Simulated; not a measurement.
# Li2PbMg, r2SCAN: a self-consistent calculation at fixed positions

Program: an electronic-structure code (development build), plane waves with its own PAW datasets. The cell is a known structure type with other elements put in, then strained and with its atoms displaced. It was generated, and needn't be a real material.

## Input

Lengths are in Å, energies in eV and positions fractional. Keys for the starting density, mixing and convergence are left out.

```yaml
crystal:
  lattice:
    - [0.098892, 3.263204, 3.302558]
    - [3.258264, 0.122443, 3.279008]
    - [3.306713, 3.288103, 0.073994]
  atoms:
    - { symbol: Li, position: [0.235564, 0.28708, 0.273589] }
    - { symbol: Pb, position: [0.975927, 0.987143, 0.012352] }
    - { symbol: Mg, position: [0.721994, 0.763372, 0.720005] }
    - { symbol: Li, position: [0.442683, 0.541907, 0.630091] }
kpoints:
  mp_grid: { grid: [5, 5, 5], shift: [0.0, 0.0, 0.5] }
magnetization:
  spin_polarized: false
scf:
  occupations: { method: fermi_dirac }
  lower_state_search: "off"
hamiltonian:
  pseudopotentials: { kind: paw }
  xc: r2scan
basis:
  ecutwfc: 500
```

## Result

- Free energy: -14257.9189 eV per cell, -3564.4797 eV per atom (its zero depends on the PAW datasets)
- Energy extrapolated to zero smearing: -14257.9156 eV per cell
- Valence electrons: 30
- k-points at the start of the run: 63
- Spin: not polarised

Electrons near each atom are the smooth valence density's integral over a sphere (radii in Å: Li 1.40, Pb 1.40, Mg 1.40). The spheres may overlap, only waves up to 11 Å⁻¹ are summed, and the values aren't ionic charges.

| Atom | Electrons |
|---|---|
| Li 1 | 2.92 |
| Pb 2 | 12.43 |
| Mg 3 | 9.13 |
| Li 4 | 2.82 |

Long-wave Fourier components of the smooth valence density, as the integral over the cell of the density times exp(-iG·r), in electrons:

| h k l | d, Å | Re | Im |
|---|---|---|---|
| 1 1 1 | 3.848 | 10.6 | -2.61 |
| 0 0 1 | 3.733 | 6.07 | 6.36 |
| 1 0 0 | 3.694 | 6.00 | 6.18 |
| 0 1 0 | 3.658 | 7.26 | 6.93 |
| 1 1 0 | 3.252 | 0.66 | 1.66 |
| 0 1 1 | 3.230 | -0.09 | -1.74 |
| 1 0 1 | 3.211 | 1.02 | -2.77 |
| 1 1 2 | 2.331 | 12.4 | 0.96 |
| 2 1 1 | 2.320 | 13.7 | 3.46 |
| 1 2 1 | 2.309 | 13.5 | 0.33 |
| 1 0 -1 | 2.276 | 13.3 | 2.92 |
| 0 1 -1 | 2.252 | 13.8 | -0.14 |
| 1 -1 0 | 2.227 | 13.6 | 3.32 |
| 2 2 1 | 1.990 | -0.10 | 6.45 |

This state isn't known to be the ground state.
